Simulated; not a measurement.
# Sb3CuHf2, ωPBEh: a self-consistent calculation at fixed positions

Program: an electronic-structure code (development build), plane waves with its own PAW datasets. The cell matches entry 1526691 of the Crystallography Open Database, at 0.973 times its volume per atom.

## Input

Lengths are in Å, energies in eV and positions fractional. Keys for the starting density, mixing and convergence are left out.

```yaml
crystal:
  lattice:
    - [3.886337, 0.0, 0.0]
    - [0.0, 3.886337, 0.0]
    - [0.0, 0.0, 8.517416]
  atoms:
    - { symbol: Sb, position: [0.5, 0.5, 0.0] }
    - { symbol: Cu, position: [0.0, 0.0, 0.0] }
    - { symbol: Hf, position: [0.0, 0.5, 0.734] }
    - { symbol: Hf, position: [0.5, 0.0, 0.266] }
    - { symbol: Sb, position: [0.0, 0.5, 0.382] }
    - { symbol: Sb, position: [0.5, 0.0, 0.618] }
kpoints:
  mp_grid: { grid: [3, 3, 1], shift: [0, 0, 0] }
magnetization:
  spin_polarized: false
scf:
  occupations: { method: fermi_dirac }
hamiltonian:
  pseudopotentials: { kind: paw }
  xc: wpbeh
basis:
  ecutwfc: 420
```

## Result

The hybrid ran on the mesh above. Its free energy and density were then corrected to a 5×5×2 mesh, by adding the change that a PBE run showed between the two meshes.

- Free energy: -57507.8828 eV per cell, -9584.6471 eV per atom (its zero depends on the PAW datasets)
- Valence electrons: 116
- k-points at the start of the run: 3
- Spin: not polarised

Electrons near each atom are the smooth valence density's integral over a sphere (radii in Å: Sb 1.40, Cu 1.40, Hf 1.40). The spheres may overlap, only waves up to 11 Å⁻¹ are summed, and the values aren't ionic charges.

| Atom | Electrons |
|---|---|
| Sb 1 | 13.27 |
| Cu 2 | 18.59 |
| Hf 3 | 23.92 |
| Hf 4 | 23.92 |
| Sb 5 | 13.31 |
| Sb 6 | 13.31 |

Long-wave Fourier components of the smooth valence density, as its integral over the cell times exp(-iG·r), in electrons:

| h k l | d, Å | Re | Im |
|---|---|---|---|
| 0 0 1 | 8.517 | 6.79 | 0.00 |
| 0 0 2 | 4.259 | -11.1 | 0.00 |
| 0 1 0 | 3.886 | 5.36 | 0.00 |
| 1 0 0 | 3.886 | 5.36 | 0.00 |
| 0 1 1 | 3.536 | 5.53 | -24.3 |
| 0 1 -1 | 3.536 | 5.53 | 24.3 |
| 1 0 1 | 3.536 | 5.53 | 24.3 |
| 1 0 -1 | 3.536 | 5.53 | -24.3 |
| 0 1 2 | 2.871 | 5.79 | -10.3 |
| 0 1 -2 | 2.871 | 5.79 | 10.3 |
| 1 0 2 | 2.871 | 5.79 | 10.3 |
| 1 0 -2 | 2.871 | 5.79 | -10.3 |
| 0 0 3 | 2.839 | 43.0 | 0.00 |
| 1 1 0 | 2.748 | -26.7 | 0.00 |

This state isn't known to be the ground state.
